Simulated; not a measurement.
# KRuF6, a composed functional: a self-consistent calculation at fixed positions

Program: an electronic-structure code (development build), plane waves with its own PAW datasets. The cell is a known structure type with other elements put in, at an estimated volume. It was generated, and needn't be a real material.

## Input

Lengths are in Å, energies in eV and positions fractional. Keys for the starting density, mixing and convergence are left out.

```yaml
crystal:
  lattice:
    - [2.700852, 4.678009, 0.0]
    - [-2.700852, 4.678009, 0.0]
    - [0.0, -3.118673, 4.863081]
  atoms:
    - { symbol: K, position: [0.5, 0.5, 0.5] }
    - { symbol: Ru, position: [0.0, 0.0, 0.0] }
    - { symbol: F, position: [0.2352, 0.8902, 0.7615] }
    - { symbol: F, position: [0.6361, 0.2352, 0.7615] }
    - { symbol: F, position: [0.8902, 0.6361, 0.7615] }
    - { symbol: F, position: [0.7648, 0.1098, 0.2385] }
    - { symbol: F, position: [0.3639, 0.7648, 0.2385] }
    - { symbol: F, position: [0.1098, 0.3639, 0.2385] }
kpoints:
  mp_grid: { grid: [4, 4, 4], shift: [0.0, 0.0, 0.0] }
magnetization:
  spin_polarized: false
scf:
  occupations: { method: gaussian, width: 0.2673 }
  lower_state_search: "off"
hamiltonian:
  pseudopotentials: { kind: paw }
  xc: { exchange: r2scan, correlation: pbe }
basis:
  ecutwfc: 500
```

## Result

- Free energy: -12288.2440 eV per cell, -1536.0305 eV per atom (its zero depends on the PAW datasets)
- Energy extrapolated to zero smearing: -12288.0283 eV per cell
- Valence electrons: 67
- k-points at the start of the run: 14
- Spin: not polarised

Electrons near each atom are the smooth valence density's integral over a sphere (radii in Å: K 1.40, Ru 1.40, F 0.96). The spheres may overlap, only waves up to 11 Å⁻¹ are summed, and the values aren't ionic charges.

| Atom | Electrons |
|---|---|
| K 1 | 8.31 |
| Ru 2 | 15.04 |
| F 3 | 6.68 |
| F 4 | 6.68 |
| F 5 | 6.68 |
| F 6 | 6.68 |
| F 7 | 6.68 |
| F 8 | 6.68 |

Long-wave Fourier components of the smooth valence density, as its integral over the cell times exp(-iG·r), in electrons:

| h k l | d, Å | Re | Im |
|---|---|---|---|
| 0 0 1 | 4.863 | 8.28 | 0.00 |
| 1 0 0 | 4.455 | 7.90 | 0.00 |
| 0 1 0 | 4.455 | 7.90 | 0.00 |
| 1 1 -1 | 4.455 | 7.90 | 0.00 |
| 1 0 -1 | 3.938 | 22.4 | 0.00 |
| 0 1 -1 | 3.938 | 22.4 | 0.00 |
| 1 1 0 | 3.938 | 22.4 | 0.00 |
| 0 1 1 | 2.876 | 9.78 | 0.00 |
| 1 0 1 | 2.876 | 9.78 | 0.00 |
| 1 1 -2 | 2.876 | 9.78 | 0.00 |
| 2 1 -1 | 2.701 | -1.30 | 0.00 |
| 1 2 -1 | 2.701 | -1.30 | 0.00 |
| 1 -1 0 | 2.701 | -1.30 | 0.00 |
| 0 1 -2 | 2.476 | 2.06 | 0.00 |

This state isn't known to be the ground state.
